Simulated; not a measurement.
# Zn2Tl2Ba2, PBE: a self-consistent calculation at fixed positions

Program: an electronic-structure code (development build), plane waves with its own PAW datasets. The cell is a known structure type with other elements put in, then strained and with its atoms displaced. It was generated, and needn't be a real material.

## Input

Lengths are in Å, energies in eV and positions fractional. Keys for the starting density, mixing and convergence are left out.

```yaml
crystal:
  lattice:
    - [4.797391, -0.008191, -0.016257]
    - [-2.405789, 4.149023, 0.030191]
    - [-0.032921, 0.051588, 9.725005]
  atoms:
    - { symbol: Zn, position: [0.334744, 0.673102, 0.739577] }
    - { symbol: Zn, position: [0.678052, 0.358873, 0.246962] }
    - { symbol: Tl, position: [0.324039, 0.673918, 0.231816] }
    - { symbol: Tl, position: [0.625294, 0.295439, 0.744661] }
    - { symbol: Ba, position: [0.017427, 0.988737, 0.998487] }
    - { symbol: Ba, position: [0.985034, 0.992219, 0.492241] }
kpoints:
  mp_grid: { grid: [4, 4, 2], shift: [0.5, 0.0, 0.0] }
magnetization:
  spin_polarized: false
scf:
  occupations: { method: methfessel_paxton, width: 0.1326 }
  lower_state_search: "off"
hamiltonian:
  pseudopotentials: { kind: paw }
  xc: pbe
basis:
  ecutwfc: 420
```

## Result

- Free energy: -41426.8679 eV per cell, -6904.4780 eV per atom (its zero depends on the PAW datasets)
- Energy extrapolated to zero smearing: -41426.8658 eV per cell
- Valence electrons: 70
- k-points at the start of the run: 16
- Spin: not polarised

Electrons near each atom are the smooth valence density's integral over a sphere (radii in Å: Zn 1.40, Tl 1.40, Ba 1.40). The spheres may overlap, only waves up to 11 Å⁻¹ are summed, and the values aren't ionic charges.

| Atom | Electrons |
|---|---|
| Zn 1 | 11.16 |
| Zn 2 | 11.15 |
| Tl 3 | 11.39 |
| Tl 4 | 11.40 |
| Ba 5 | 7.36 |
| Ba 6 | 7.36 |

Long-wave Fourier components of the smooth valence density, as its integral over the cell times exp(-iG·r), in electrons:

| h k l | d, Å | Re | Im |
|---|---|---|---|
| 0 0 1 | 9.724 | 0.46 | -0.30 |
| 0 0 2 | 4.862 | -27.9 | -3.97 |
| 1 -1 0 | 4.158 | -8.39 | -1.91 |
| 1 0 0 | 4.146 | -9.09 | -1.41 |
| 0 1 0 | 4.145 | -6.76 | 1.08 |
| 1 -1 -1 | 3.839 | 1.81 | -0.42 |
| 0 1 1 | 3.828 | 0.03 | 3.50 |
| 1 0 -1 | 3.815 | -2.92 | 1.71 |
| 1 0 1 | 3.813 | 2.93 | -4.47 |
| 1 -1 1 | 3.808 | -2.36 | -1.03 |
| 0 1 -1 | 3.798 | -0.37 | -2.33 |
| 0 0 3 | 3.241 | -0.51 | -0.67 |
| 1 -1 -2 | 3.178 | 21.7 | -1.69 |
| 0 1 2 | 3.171 | 24.0 | 2.29 |

This state isn't known to be the ground state.
